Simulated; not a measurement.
# Au8Cu8, PBE: a self-consistent calculation at fixed positions

Program: an electronic-structure code (development build), plane waves with its own PAW datasets. The cell is strained, with displaced atoms. It was generated, and needn't be a real material.

## Input

Lengths are in Å, energies in eV and positions fractional. Keys for the starting density, mixing and convergence are left out.

```yaml
crystal:
  lattice:
    - [5.544444, 0.067534, -0.021425]
    - [0.067534, 5.52155, 0.100667]
    - [-0.028082, 0.131946, 7.171729]
  atoms:
    - { symbol: Au, position: [0.998438, 0.005507, 0.002117] }
    - { symbol: Au, position: [0.991571, 0.986437, 0.501629] }
    - { symbol: Au, position: [0.995257, 0.509435, 0.00376] }
    - { symbol: Au, position: [0.001001, 0.494542, 0.495967] }
    - { symbol: Au, position: [0.505093, 0.981287, 0.999026] }
    - { symbol: Au, position: [0.509765, 0.020329, 0.4912] }
    - { symbol: Au, position: [0.507375, 0.483279, 0.016698] }
    - { symbol: Au, position: [0.479424, 0.495505, 0.505751] }
    - { symbol: Cu, position: [0.241971, 0.246095, 0.253122] }
    - { symbol: Cu, position: [0.246899, 0.246394, 0.749115] }
    - { symbol: Cu, position: [0.26641, 0.749392, 0.243849] }
    - { symbol: Cu, position: [0.254206, 0.742971, 0.741224] }
    - { symbol: Cu, position: [0.752249, 0.253383, 0.254402] }
    - { symbol: Cu, position: [0.749576, 0.251614, 0.746965] }
    - { symbol: Cu, position: [0.7573, 0.757778, 0.248122] }
    - { symbol: Cu, position: [0.745166, 0.737687, 0.757712] }
kpoints:
  mp_grid: { grid: [3, 3, 3], shift: [0.0, 0.0, 0.5] }
magnetization:
  spin_polarized: false
scf:
  occupations: { method: fermi_dirac }
  lower_state_search: "off"
hamiltonian:
  pseudopotentials: { kind: paw }
  xc: pbe
basis:
  ecutwfc: 420
```

## Result

- Free energy: -158194.9803 eV per cell, -9887.1863 eV per atom (its zero depends on the PAW datasets)
- Energy extrapolated to zero smearing: -158194.8984 eV per cell
- Valence electrons: 304
- k-points at the start of the run: 14
- Spin: not polarised

Electrons near each atom are the smooth valence density's integral over a sphere (radii in Å: Au 1.40, Cu 1.40). The spheres may overlap, only waves up to 11 Å⁻¹ are summed, and the values aren't ionic charges.

| Atom | Electrons |
|---|---|
| Au 1 | 18.10 |
| Au 2 | 18.12 |
| Au 3 | 18.11 |
| Au 4 | 18.14 |
| Au 5 | 18.10 |
| Au 6 | 18.13 |
| Au 7 | 18.12 |
| Au 8 | 18.15 |
| Cu 9 | 18.83 |
| Cu 10 | 18.74 |
| Cu 11 | 18.80 |
| Cu 12 | 18.72 |
| Cu 13 | 18.89 |
| Cu 14 | 18.76 |
| Cu 15 | 18.84 |
| Cu 16 | 18.76 |

Long-wave Fourier components of the smooth valence density, as its integral over the cell times exp(-iG·r), in electrons:

| h k l | d, Å | Re | Im |
|---|---|---|---|
| 0 0 1 | 7.168 | -0.56 | -2.96 |
| 1 0 0 | 5.543 | -0.41 | 1.67 |
| 0 1 0 | 5.518 | -1.23 | -1.18 |
| 0 1 1 | 4.452 | 0.05 | 2.43 |
| 1 0 -1 | 4.403 | -0.43 | 2.79 |
| 1 0 1 | 4.367 | 0.14 | 3.18 |
| 0 1 -1 | 4.296 | 0.43 | 5.65 |
| 1 1 0 | 3.959 | 0.11 | 2.04 |
| 1 -1 0 | 3.863 | 0.11 | 2.13 |
| 0 0 2 | 3.584 | -18.2 | -3.79 |
| 1 1 1 | 3.496 | -1.02 | -5.97 |
| 1 -1 -1 | 3.447 | -0.05 | -1.48 |
| 1 1 -1 | 3.436 | -2.03 | -6.71 |
| 1 -1 1 | 3.357 | 3.03 | -0.88 |

This state isn't known to be the ground state.
